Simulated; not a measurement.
# Sb3Gd2Cu, a composed functional: a self-consistent calculation at fixed positions

Program: an electronic-structure code (development build), plane waves with its own PAW datasets. The cell is a known structure type with other elements put in, then strained and with its atoms displaced. It was generated, and needn't be a real material.

## Input

Lengths are in Å, energies in eV and positions fractional. Keys for the starting density, mixing and convergence are left out.

```yaml
crystal:
  lattice:
    - [4.229594, -0.045729, 0.012326]
    - [-0.045729, 4.344171, -0.109435]
    - [0.027155, -0.241095, 9.412816]
  atoms:
    - { symbol: Sb, position: [0.987119, 0.51656, 0.387962] }
    - { symbol: Sb, position: [0.505332, 0.012301, 0.618755] }
    - { symbol: Gd, position: [0.992797, 0.513613, 0.72504] }
    - { symbol: Gd, position: [0.496824, 0.99922, 0.272823] }
    - { symbol: Sb, position: [0.515804, 0.501501, 0.990121] }
    - { symbol: Cu, position: [0.990749, 0.997202, 0.006519] }
kpoints:
  mp_grid: { grid: [4, 4, 2], shift: [0.0, 0.0, 0.0] }
magnetization:
  spin_polarized: false
scf:
  occupations: { method: fermi_dirac }
  lower_state_search: standard
hamiltonian:
  pseudopotentials: { kind: paw }
  xc: { exchange: r2scan, correlation: pbe }
basis:
  ecutwfc: 500
```

## Result

- Free energy: -44803.7422 eV per cell, -7467.2904 eV per atom (its zero depends on the PAW datasets)
- Energy extrapolated to zero smearing: -44803.5858 eV per cell
- Valence electrons: 100
- k-points at the start of the run: 20
- Spin: not polarised

Electrons near each atom are the smooth valence density's integral over a sphere (radii in Å: Sb 1.40, Gd 1.40, Cu 1.40). The spheres may overlap, only waves up to 11 Å⁻¹ are summed, and the values aren't ionic charges.

| Atom | Electrons |
|---|---|
| Sb 1 | 13.12 |
| Sb 2 | 13.11 |
| Gd 3 | 15.79 |
| Gd 4 | 15.76 |
| Sb 5 | 13.04 |
| Cu 6 | 18.14 |

Long-wave Fourier components of the smooth valence density, as its integral over the cell times exp(-iG·r), in electrons:

| h k l | d, Å | Re | Im |
|---|---|---|---|
| 0 0 1 | 9.404 | 6.31 | 0.54 |
| 0 0 2 | 4.702 | 4.75 | -0.41 |
| 0 1 0 | 4.339 | 5.17 | 1.92 |
| 1 0 0 | 4.229 | 5.19 | 3.72 |
| 0 1 -1 | 4.018 | 5.42 | 12.2 |
| 0 1 1 | 3.866 | 6.07 | -12.0 |
| 1 0 1 | 3.864 | 4.36 | 10.4 |
| 1 0 -1 | 3.850 | 5.43 | -8.27 |
| 0 1 -2 | 3.272 | 6.16 | 14.0 |
| 1 0 2 | 3.152 | 6.33 | 11.1 |
| 1 0 -2 | 3.136 | 6.88 | -7.78 |
| 0 0 3 | 3.135 | 43.8 | -0.60 |
| 0 1 2 | 3.111 | 3.48 | -14.5 |
| 1 -1 0 | 3.061 | -15.5 | -3.80 |

This state isn't known to be the ground state.
